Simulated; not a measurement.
# F6CaPb, PBE with spin-orbit coupling: a self-consistent calculation at fixed positions

Program: an electronic-structure code (development build), plane waves with its own PAW datasets. The cell is strained, with displaced atoms. It was generated, and needn't be a real material.

## Input

Lengths are in Å, energies in eV and positions fractional. Keys for the starting density, mixing and convergence are left out.

```yaml
crystal:
  lattice:
    - [0.086364, 4.355705, 4.309972]
    - [4.269149, 0.051154, 4.345183]
    - [4.247484, 4.36925, 0.072819]
  atoms:
    - { symbol: F, position: [0.750955, 0.262696, 0.234479] }
    - { symbol: F, position: [0.22154, 0.772458, 0.293431] }
    - { symbol: F, position: [0.240799, 0.718419, 0.767517] }
    - { symbol: F, position: [0.785741, 0.245564, 0.68267] }
    - { symbol: F, position: [0.292115, 0.218134, 0.775813] }
    - { symbol: F, position: [0.734685, 0.758415, 0.235304] }
    - { symbol: Ca, position: [0.479047, 0.495611, 0.522455] }
    - { symbol: Pb, position: [0.94638, 0.041677, 0.94837] }
kpoints:
  mp_grid: { grid: [4, 4, 4], shift: [0.5, 0.5, 0.5] }
magnetization:
  noncollinear: true
  spin_orbit: true
scf:
  occupations: { method: fermi_dirac, width: 0.0228 }
hamiltonian:
  pseudopotentials: { kind: paw_fr }
  xc: pbe
basis:
  ecutwfc: 420
```

## Result

- Free energy: -18613.9917 eV per cell, -2326.7490 eV per atom (its zero depends on the PAW datasets)
- Energy extrapolated to zero smearing: -18613.9917 eV per cell
- Valence electrons: 66
- k-points at the start of the run: 32
- Spin: spinor wavefunctions, with every site's spin moment under 0.01 μB

Electrons near each atom are the smooth valence density's integral over a sphere (radii in Å: F 0.96, Ca 1.40, Pb 1.40). The spheres may overlap, only waves up to 11 Å⁻¹ are summed, and the values aren't ionic charges.

| Atom | Electrons |
|---|---|
| F 1 | 6.64 |
| F 2 | 6.62 |
| F 3 | 6.70 |
| F 4 | 6.79 |
| F 5 | 6.66 |
| F 6 | 6.66 |
| Ca 7 | 9.12 |
| Pb 8 | 12.03 |

Long-wave Fourier components of the smooth valence density, as its integral over the cell times exp(-iG·r), in electrons:

| h k l | d, Å | Re | Im |
|---|---|---|---|
| 1 1 1 | 5.024 | -4.29 | 3.72 |
| 0 1 0 | 4.945 | 3.36 | -2.76 |
| 0 0 1 | 4.910 | 0.86 | 3.77 |
| 1 0 0 | 4.889 | 2.92 | 2.36 |
| 1 0 1 | 4.336 | 26.8 | 3.97 |
| 1 1 0 | 4.290 | 28.8 | 2.05 |
| 0 1 1 | 4.214 | 27.8 | -0.22 |
| 2 1 1 | 3.063 | 0.81 | 8.79 |
| 1 2 1 | 3.045 | 1.83 | -1.17 |
| 1 1 2 | 3.045 | 1.49 | 1.95 |
| 0 1 -1 | 3.037 | 1.29 | -2.24 |
| 1 -1 0 | 3.000 | 0.61 | 3.15 |
| 1 0 -1 | 2.969 | 0.30 | 0.93 |
| 2 1 2 | 2.629 | -2.77 | 6.56 |

This state isn't known to be the ground state.
